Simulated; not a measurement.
# BiSn, a composed functional: a self-consistent calculation at fixed positions

Program: an electronic-structure code (development build), plane waves with its own PAW datasets. The cell is disordered. It was generated, and needn't be a real material.

## Input

Lengths are in Å, energies in eV and positions fractional. Keys for the starting density, mixing and convergence are left out.

```yaml
crystal:
  lattice:
    - [4.089225, 0.303193, 0.416563]
    - [-0.164534, 3.628902, -0.450315]
    - [-0.633983, 0.410127, 4.111101]
  atoms:
    - { symbol: Bi, position: [0.507979, 0.770214, 0.947424] }
    - { symbol: Sn, position: [0.990191, 0.262767, 0.545174] }
kpoints:
  mp_grid: { grid: [5, 5, 4], shift: [0.5, 0.0, 0.0] }
magnetization:
  spin_polarized: false
scf:
  occupations: { method: fermi_dirac }
  lower_state_search: "off"
hamiltonian:
  pseudopotentials: { kind: paw }
  xc: { exchange: r2scan, correlation: pbe }
basis:
  ecutwfc: 500
```

## Result

- Free energy: -18446.8558 eV per cell, -9223.4279 eV per atom (its zero depends on the PAW datasets)
- Energy extrapolated to zero smearing: -18446.8386 eV per cell
- Valence electrons: 29
- k-points at the start of the run: 51
- Spin: not polarised

Electrons near each atom are the smooth valence density's integral over a sphere (radii in Å: Bi 1.40, Sn 1.40). The spheres may overlap, only waves up to 11 Å⁻¹ are summed, and the values aren't ionic charges.

| Atom | Electrons |
|---|---|
| Bi 1 | 12.75 |
| Sn 2 | 12.05 |

Long-wave Fourier components of the smooth valence density, as its integral over the cell times exp(-iG·r), in electrons:

| h k l | d, Å | Re | Im |
|---|---|---|---|
| 0 0 1 | 4.175 | 0.07 | 6.24 |
| 1 0 0 | 4.117 | -0.23 | 1.14 |
| 0 1 0 | 3.659 | 0.45 | 0.02 |
| 1 0 -1 | 2.998 | -14.9 | 0.19 |
| 1 0 1 | 2.870 | -14.8 | -0.36 |
| 0 1 -1 | 2.775 | 1.66 | 13.8 |
| 1 1 0 | 2.756 | -1.40 | -14.5 |
| 0 1 1 | 2.730 | 1.21 | 13.9 |
| 1 -1 0 | 2.715 | -1.58 | 14.3 |
| 1 1 -1 | 2.345 | -4.39 | 1.13 |
| 1 -1 -1 | 2.294 | 3.89 | -0.30 |
| 1 -1 1 | 2.259 | -2.95 | -1.06 |
| 1 1 1 | 2.257 | 2.60 | 0.48 |
| 0 0 2 | 2.088 | 8.34 | -0.09 |

This state isn't known to be the ground state.
